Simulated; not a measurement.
# WCl6, r2SCAN: a self-consistent calculation at fixed positions

Program: an electronic-structure code (development build), plane waves with its own PAW datasets. The cell is strained, with displaced atoms. It was generated, and needn't be a real material.

## Input

Lengths are in Å, energies in eV and positions fractional. Keys for the starting density, mixing and convergence are left out.

```yaml
crystal:
  lattice:
    - [3.229728, 5.608771, 0.021723]
    - [-3.081495, 5.523189, -0.035577]
    - [-3.078576, 1.805227, 5.432763]
  atoms:
    - { symbol: W, position: [0.986908, 0.015452, 0.998173] }
    - { symbol: Cl, position: [0.363723, 0.891682, 0.184895] }
    - { symbol: Cl, position: [0.826989, 0.10419, 0.241017] }
    - { symbol: Cl, position: [0.128273, 0.508555, 0.237636] }
    - { symbol: Cl, position: [0.59641, 0.171714, 0.739269] }
    - { symbol: Cl, position: [0.197353, 0.906162, 0.751062] }
    - { symbol: Cl, position: [0.962398, 0.426382, 0.782314] }
kpoints:
  mp_grid: { grid: [4, 4, 4], shift: [0.0, 0.0, 0.5] }
magnetization:
  spin_polarized: false
scf:
  occupations: { method: cold, width: 0.0318 }
  lower_state_search: "off"
hamiltonian:
  pseudopotentials: { kind: paw }
  xc: r2scan
basis:
  ecutwfc: 500
```

## Result

- Free energy: -16904.0526 eV per cell, -2414.8647 eV per atom (its zero depends on the PAW datasets)
- Energy extrapolated to zero smearing: -16904.0526 eV per cell
- Valence electrons: 56
- k-points at the start of the run: 32
- Spin: not polarised

Electrons near each atom are the smooth valence density's integral over a sphere (radii in Å: W 1.40, Cl 1.28). The spheres may overlap, only waves up to 11 Å⁻¹ are summed, and the values aren't ionic charges.

| Atom | Electrons |
|---|---|
| W 1 | 12.82 |
| Cl 2 | 6.29 |
| Cl 3 | 6.47 |
| Cl 4 | 6.18 |
| Cl 5 | 6.15 |
| Cl 6 | 6.32 |
| Cl 7 | 6.31 |

Long-wave Fourier components of the smooth valence density, as its integral over the cell times exp(-iG·r), in electrons:

| h k l | d, Å | Re | Im |
|---|---|---|---|
| 0 0 1 | 5.463 | 14.8 | 0.59 |
| 1 0 0 | 5.283 | 16.1 | -3.35 |
| 1 1 0 | 5.274 | 12.8 | -0.65 |
| 0 1 1 | 5.124 | 15.4 | -0.17 |
| 1 1 1 | 4.597 | 11.7 | -2.93 |
| 1 0 -1 | 4.565 | 12.5 | -0.38 |
| 0 1 0 | 4.561 | 14.9 | -4.49 |
| 1 0 1 | 3.321 | 6.55 | -0.91 |
| 1 1 -1 | 3.304 | 5.19 | -2.03 |
| 0 1 2 | 3.243 | 6.22 | -0.95 |
| 2 1 0 | 3.236 | -0.55 | 1.01 |
| 1 2 1 | 3.161 | -2.10 | -1.02 |
| 1 -1 -1 | 3.154 | -4.75 | 2.75 |
| 0 1 -1 | 2.828 | 4.34 | 0.07 |

This state isn't known to be the ground state.
